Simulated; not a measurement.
# Sb2O6Fe, LDA: a self-consistent calculation at fixed positions

Program: an electronic-structure code (development build), plane waves with its own PAW datasets. The cell is a known structure type with other elements put in, then strained and with its atoms displaced. It was generated, and needn't be a real material.

## Input

Lengths are in Å, energies in eV and positions fractional. Keys for the starting density, mixing and convergence are left out.

```yaml
crystal:
  lattice:
    - [2.503862, 4.355677, 0.0367]
    - [-2.479021, 4.341335, 0.036908]
    - [-0.000211, 0.043116, 5.054605]
  atoms:
    - { symbol: Sb, position: [0.676276, 0.664066, 0.505561] }
    - { symbol: O, position: [0.383796, 0.614797, 0.292152] }
    - { symbol: O, position: [0.005052, 0.374665, 0.296357] }
    - { symbol: O, position: [0.62306, 0.997601, 0.290355] }
    - { symbol: O, position: [0.007984, 0.609027, 0.70923] }
    - { symbol: O, position: [0.619477, 0.376389, 0.707815] }
    - { symbol: O, position: [0.380351, 0.99662, 0.706965] }
    - { symbol: Fe, position: [0.995684, 0.002563, 0.000409] }
    - { symbol: Sb, position: [0.338855, 0.331614, 0.49786] }
kpoints:
  mp_grid: { grid: [4, 4, 4], shift: [0.0, 0.0, 0.0] }
magnetization:
  spin_polarized: false
scf:
  occupations: { method: fermi_dirac }
  lower_state_search: "off"
hamiltonian:
  pseudopotentials: { kind: paw }
  xc: lda
basis:
  ecutwfc: 420
```

## Result

- Free energy: -20413.7221 eV per cell, -2268.1913 eV per atom (its zero depends on the PAW datasets)
- Energy extrapolated to zero smearing: -20413.5206 eV per cell
- Valence electrons: 82
- k-points at the start of the run: 36
- Spin: not polarised

Electrons near each atom are the smooth valence density's integral over a sphere (radii in Å: Sb 1.40, O 0.95, Fe 1.40). The spheres may overlap, only waves up to 11 Å⁻¹ are summed, and the values aren't ionic charges.

| Atom | Electrons |
|---|---|
| Sb 1 | 14.99 |
| O 2 | 5.83 |
| O 3 | 5.84 |
| O 4 | 5.85 |
| O 5 | 5.86 |
| O 6 | 5.84 |
| O 7 | 5.84 |
| Fe 8 | 14.74 |
| Sb 9 | 15.14 |

Long-wave Fourier components of the smooth valence density, as the integral over the cell of the density times exp(-iG·r), in electrons:

| h k l | d, Å | Re | Im |
|---|---|---|---|
| 0 0 1 | 5.054 | -18.4 | 0.23 |
| 1 1 0 | 4.348 | -2.80 | 0.57 |
| 1 0 0 | 4.334 | -2.42 | 0.58 |
| 0 1 0 | 4.313 | -2.83 | -0.79 |
| 1 1 1 | 3.324 | 23.0 | -0.23 |
| 1 0 1 | 3.304 | 21.8 | -0.04 |
| 0 1 1 | 3.295 | 22.1 | -0.17 |
| 1 0 -1 | 3.277 | 22.0 | 0.08 |
| 1 1 -1 | 3.269 | 21.9 | 0.14 |
| 0 1 -1 | 3.267 | 22.6 | 0.48 |
| 0 0 2 | 2.527 | 5.23 | -0.26 |
| 2 1 0 | 2.512 | 13.9 | -0.70 |
| 1 2 0 | 2.499 | 14.5 | -0.72 |
| 1 -1 0 | 2.491 | 14.2 | 0.20 |

This state isn't known to be the ground state. Spin polarisation was switched off, and a magnetic state may lie much lower.
